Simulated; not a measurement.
# Ho2Ga4, PBE: a self-consistent calculation at fixed positions

Program: an electronic-structure code (development build), plane waves with its own PAW datasets. The cell matches entry 1522686 of the Crystallography Open Database, at 1.019 times its volume per atom.

## Input

Lengths are in Å, energies in eV and positions fractional. Keys for the starting density, mixing and convergence are left out.

```yaml
crystal:
  lattice:
    - [4.22103993, 0.0, 0.0]
    - [-2.11051996, 3.65553126, 0.0]
    - [0.0, 0.0, 8.12613074]
  atoms:
    - { symbol: Ho, position: [0.0, 0.0, 0.0] }
    - { symbol: Ho, position: [0.0, 0.0, 0.5] }
    - { symbol: Ga, position: [0.3333, 0.6667, 0.25] }
    - { symbol: Ga, position: [0.3333, 0.6667, 0.75] }
    - { symbol: Ga, position: [0.6666, 0.3333, 0.25] }
    - { symbol: Ga, position: [0.6666, 0.3333, 0.75] }
kpoints:
  mp_grid: { grid: [5, 5, 3], shift: [0.0, 0.0, 0.5] }
magnetization:
  spin_polarized: true
scf:
  occupations: { method: methfessel_paxton, width: 0.0838 }
hamiltonian:
  pseudopotentials: { kind: paw }
  xc: pbe
basis:
  ecutwfc: 420
```

## Result

- Free energy: -37774.0854 eV per cell, -6295.6809 eV per atom (its zero depends on the PAW datasets)
- Energy extrapolated to zero smearing: -37774.0835 eV per cell
- Valence electrons: 94
- k-points at the start of the run: 38 (the crystal's symmetry wasn't imposed)
- Spin: collinear
- Total spin moment of the cell: about 7.6 μB

Electrons near each atom are the smooth valence density's integral over a sphere (radii in Å: Ho 1.40, Ga 1.40). The spheres may overlap, only waves up to 11 Å⁻¹ are summed, and the values aren't ionic charges. The spin moments are the program's own, from other spheres that don't overlap.

| Atom | Electrons | Spin moment, μB |
|---|---|---|
| Ho 1 | 18.88 | 3.65 |
| Ho 2 | 18.88 | 3.65 |
| Ga 3 | 12.28 | 0.00 |
| Ga 4 | 12.28 | 0.00 |
| Ga 5 | 12.28 | 0.00 |
| Ga 6 | 12.28 | 0.00 |

Long-wave Fourier components of the smooth valence density, as its integral over the cell times exp(-iG·r), in electrons:

| h k l | d, Å | Re | Im |
|---|---|---|---|
| 0 0 2 | 4.063 | -9.80 | 0.00 |
| 0 1 0 | 3.655 | 10.2 | 0.00 |
| 1 0 0 | 3.655 | 10.2 | -0.01 |
| 1 -1 0 | 3.655 | 10.2 | -0.01 |
| 0 1 2 | 2.717 | 42.2 | 0.00 |
| 0 1 -2 | 2.717 | 42.2 | 0.00 |
| 1 0 2 | 2.717 | 42.2 | 0.01 |
| 1 0 -2 | 2.717 | 42.2 | 0.01 |
| 1 -1 2 | 2.717 | 42.2 | 0.01 |
| 1 -1 -2 | 2.717 | 42.2 | 0.01 |
| 1 1 0 | 2.111 | 48.6 | 0.01 |
| 1 -2 0 | 2.111 | 48.6 | 0.01 |
| 2 -1 0 | 2.111 | 48.6 | 0.02 |
| 0 0 4 | 2.031 | 47.1 | 0.00 |

This state isn't known to be the ground state. An open f shell has many self-consistent states, and a run often ends in a higher one.
